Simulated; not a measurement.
# Rh3LuB, PBE: a self-consistent calculation at fixed positions

Program: an electronic-structure code (development build), plane waves with its own PAW datasets. The cell is strained, with displaced atoms. It was generated, and needn't be a real material.

## Input

Lengths are in Å, energies in eV and positions fractional. Keys for the starting density, mixing and convergence are left out.

```yaml
crystal:
  lattice:
    - [4.234064, -0.109557, 0.034174]
    - [-0.109557, 4.135848, 0.007867]
    - [0.034174, 0.007867, 4.011017]
  atoms:
    - { symbol: Rh, position: [0.995077, 0.505543, 0.445981] }
    - { symbol: Rh, position: [0.485674, 0.977519, 0.496962] }
    - { symbol: Rh, position: [0.44627, 0.506652, 0.062163] }
    - { symbol: Lu, position: [0.00262, 0.022008, 0.97769] }
    - { symbol: B, position: [0.487188, 0.467851, 0.483572] }
kpoints:
  mp_grid: { grid: [4, 4, 5], shift: [0.5, 0.0, 0.0] }
magnetization:
  spin_polarized: false
scf:
  occupations: { method: fermi_dirac }
  lower_state_search: "off"
hamiltonian:
  pseudopotentials: { kind: paw }
  xc: pbe
basis:
  ecutwfc: 420
```

## Result

- Free energy: -34098.8724 eV per cell, -6819.7745 eV per atom (its zero depends on the PAW datasets)
- Energy extrapolated to zero smearing: -34098.8183 eV per cell
- Valence electrons: 79
- k-points at the start of the run: 40
- Spin: not polarised

Electrons near each atom are the smooth valence density's integral over a sphere (radii in Å: Rh 1.40, Lu 1.40, B 1.15). The spheres may overlap, only waves up to 11 Å⁻¹ are summed, and the values aren't ionic charges.

| Atom | Electrons |
|---|---|
| Rh 1 | 16.62 |
| Rh 2 | 16.59 |
| Rh 3 | 16.95 |
| Lu 4 | 23.07 |
| B 5 | 4.05 |

Long-wave Fourier components of the smooth valence density, as its integral over the cell times exp(-iG·r), in electrons:

| h k l | d, Å | Re | Im |
|---|---|---|---|
| 1 0 0 | 4.229 | 5.70 | -5.71 |
| 0 1 0 | 4.132 | 4.64 | -0.31 |
| 0 0 1 | 4.011 | 4.48 | -7.02 |
| 1 -1 0 | 3.036 | 7.01 | 5.77 |
| 1 0 1 | 2.935 | 8.27 | 0.27 |
| 1 0 -1 | 2.886 | 10.6 | -5.72 |
| 0 1 1 | 2.884 | 8.25 | 6.28 |
| 1 1 0 | 2.881 | 7.25 | -1.54 |
| 0 1 -1 | 2.871 | 7.05 | -13.1 |
| 1 -1 1 | 2.431 | 38.8 | 6.84 |
| 1 -1 -1 | 2.410 | 36.9 | 3.06 |
| 1 1 1 | 2.356 | 38.0 | 3.42 |
| 1 1 -1 | 2.324 | 35.0 | -0.09 |
| 2 0 0 | 2.115 | 33.9 | 5.91 |

This state isn't known to be the ground state.
